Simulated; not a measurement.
# IrO3Y, r2SCAN: a self-consistent calculation at fixed positions

Program: an electronic-structure code (development build), plane waves with its own PAW datasets. The cell is a known structure type with other elements put in, at an estimated volume. It was generated, and needn't be a real material.

## Input

Lengths are in Å, energies in eV and positions fractional. Keys for the starting density, mixing and convergence are left out.

```yaml
crystal:
  lattice:
    - [4.0510605, 0.0, 0.0]
    - [0.0, 4.0510605, 0.0]
    - [0.0, 0.0, 4.0510605]
  atoms:
    - { symbol: Ir, position: [0.0, 0.0, 0.0], spin: 4.0 }
    - { symbol: O, position: [0.5, 0.0, 0.0] }
    - { symbol: O, position: [0.0, 0.5, 0.0] }
    - { symbol: O, position: [0.0, 0.0, 0.5] }
    - { symbol: "Y", position: [0.5, 0.5, 0.5] }
kpoints:
  mp_grid: { grid: [5, 5, 5], shift: [0.0, 0.0, 0.0] }
magnetization:
  spin_polarized: true
scf:
  occupations: { method: fermi_dirac, width: 0.0175 }
hamiltonian:
  pseudopotentials: { kind: paw }
  xc: r2scan
basis:
  ecutwfc: 500
```

## Result

- Free energy: -17514.3979 eV per cell, -3502.8796 eV per atom (its zero depends on the PAW datasets)
- Energy extrapolated to zero smearing: -17514.3978 eV per cell
- Valence electrons: 46
- k-points at the start of the run: 10
- Spin: collinear, with every site's spin moment under 0.01 μB

Electrons near each atom are the smooth valence density's integral over a sphere (radii in Å: Ir 1.40, O 0.95, Y 1.40). The spheres may overlap, only waves up to 11 Å⁻¹ are summed, and the values aren't ionic charges.

| Atom | Electrons |
|---|---|
| Ir 1 | 16.42 |
| O 2 | 5.72 |
| O 3 | 5.72 |
| O 4 | 5.72 |
| Y 5 | 8.44 |

Long-wave Fourier components of the smooth valence density, as its integral over the cell times exp(-iG·r), in electrons:

| h k l | d, Å | Re | Im |
|---|---|---|---|
| 0 0 1 | 4.051 | 10.8 | 0.00 |
| 0 1 0 | 4.051 | 10.8 | 0.00 |
| 1 0 0 | 4.051 | 10.8 | 0.00 |
| 0 1 1 | 2.865 | 9.89 | 0.00 |
| 0 1 -1 | 2.865 | 9.89 | 0.00 |
| 1 0 1 | 2.865 | 9.89 | 0.00 |
| 1 0 -1 | 2.865 | 9.89 | 0.00 |
| 1 1 0 | 2.865 | 9.89 | 0.00 |
| 1 -1 0 | 2.865 | 9.89 | 0.00 |
| 1 1 1 | 2.339 | -7.26 | 0.00 |
| 1 1 -1 | 2.339 | -7.26 | 0.00 |
| 1 -1 1 | 2.339 | -7.26 | 0.00 |
| 1 -1 -1 | 2.339 | -7.26 | 0.00 |
| 0 0 2 | 2.026 | 17.9 | 0.00 |

This state isn't known to be the ground state.
